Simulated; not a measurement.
# K2Ce2Si2S8, PBE: a self-consistent calculation at fixed positions

Program: an electronic-structure code (development build), plane waves with its own PAW datasets. The cell is a known structure type with other elements put in, then strained and with its atoms displaced. It was generated, and needn't be a real material.

## Input

Lengths are in Å, energies in eV and positions fractional. Keys for the starting density, mixing and convergence are left out.

```yaml
crystal:
  lattice:
    - [6.405964, -0.002397, 0.003192]
    - [-0.002488, 6.6397, -0.009747]
    - [-2.694887, -0.011102, 8.239939]
  atoms:
    - { symbol: K, position: [0.270701, 0.186658, 0.067397] }
    - { symbol: K, position: [0.757677, 0.686781, 0.952028] }
    - { symbol: Ce, position: [0.199052, 0.171255, 0.537094] }
    - { symbol: Ce, position: [0.767016, 0.67401, 0.456443] }
    - { symbol: Si, position: [0.208613, 0.706369, 0.34042] }
    - { symbol: Si, position: [0.784234, 0.210264, 0.673124] }
    - { symbol: S, position: [0.031423, 0.45175, 0.322179] }
    - { symbol: S, position: [0.985576, 0.935807, 0.711247] }
    - { symbol: S, position: [0.956179, 0.914975, 0.28872] }
    - { symbol: S, position: [0.032542, 0.452388, 0.718285] }
    - { symbol: S, position: [0.572295, 0.225936, 0.827885] }
    - { symbol: S, position: [0.415892, 0.693321, 0.164995] }
    - { symbol: S, position: [0.434708, 0.753534, 0.575097] }
    - { symbol: S, position: [0.578257, 0.242736, 0.447865] }
kpoints:
  mp_grid: { grid: [3, 3, 3], shift: [0.0, 0.5, 0.0] }
magnetization:
  spin_polarized: false
scf:
  occupations: { method: fermi_dirac }
  lower_state_search: "off"
hamiltonian:
  pseudopotentials: { kind: paw }
  xc: pbe
basis:
  ecutwfc: 420
```

## Result

- Free energy: -24732.9273 eV per cell, -1766.6377 eV per atom (its zero depends on the PAW datasets)
- Energy extrapolated to zero smearing: -24732.6090 eV per cell
- Valence electrons: 98
- k-points at the start of the run: 14
- Spin: not polarised

Electrons near each atom are the smooth valence density's integral over a sphere (radii in Å: K 1.40, Ce 1.40, Si 1.40, S 1.32). The spheres may overlap, only waves up to 11 Å⁻¹ are summed, and the values aren't ionic charges.

| Atom | Electrons |
|---|---|
| K 1 | 7.80 |
| K 2 | 7.81 |
| Ce 3 | 9.40 |
| Ce 4 | 9.43 |
| Si 5 | 4.25 |
| Si 6 | 4.11 |
| S 7 | 5.66 |
| S 8 | 5.45 |
| S 9 | 5.58 |
| S 10 | 5.43 |
| S 11 | 5.37 |
| S 12 | 5.32 |
| S 13 | 5.48 |
| S 14 | 5.57 |

Long-wave Fourier components of the smooth valence density, as its integral over the cell times exp(-iG·r), in electrons:

| h k l | d, Å | Re | Im |
|---|---|---|---|
| 0 0 1 | 8.241 | -18.9 | 0.16 |
| 0 1 0 | 6.640 | -1.30 | 1.41 |
| 1 0 0 | 6.090 | 6.24 | 0.36 |
| 1 0 -1 | 5.840 | 0.49 | -0.74 |
| 0 1 -1 | 5.178 | -8.33 | -2.76 |
| 0 1 1 | 5.163 | 8.01 | 3.35 |
| 1 -1 0 | 4.492 | 14.8 | -8.04 |
| 1 1 0 | 4.484 | -14.5 | -5.48 |
| 1 1 -1 | 4.386 | -1.22 | 2.27 |
| 1 -1 -1 | 4.384 | 0.57 | 1.18 |
| 1 0 1 | 4.301 | -10.9 | 0.18 |
| 0 0 2 | 4.121 | 7.88 | 0.11 |
| 1 0 -2 | 4.045 | 5.08 | -1.36 |
| 1 -1 1 | 3.614 | 3.93 | -3.35 |

This state isn't known to be the ground state.
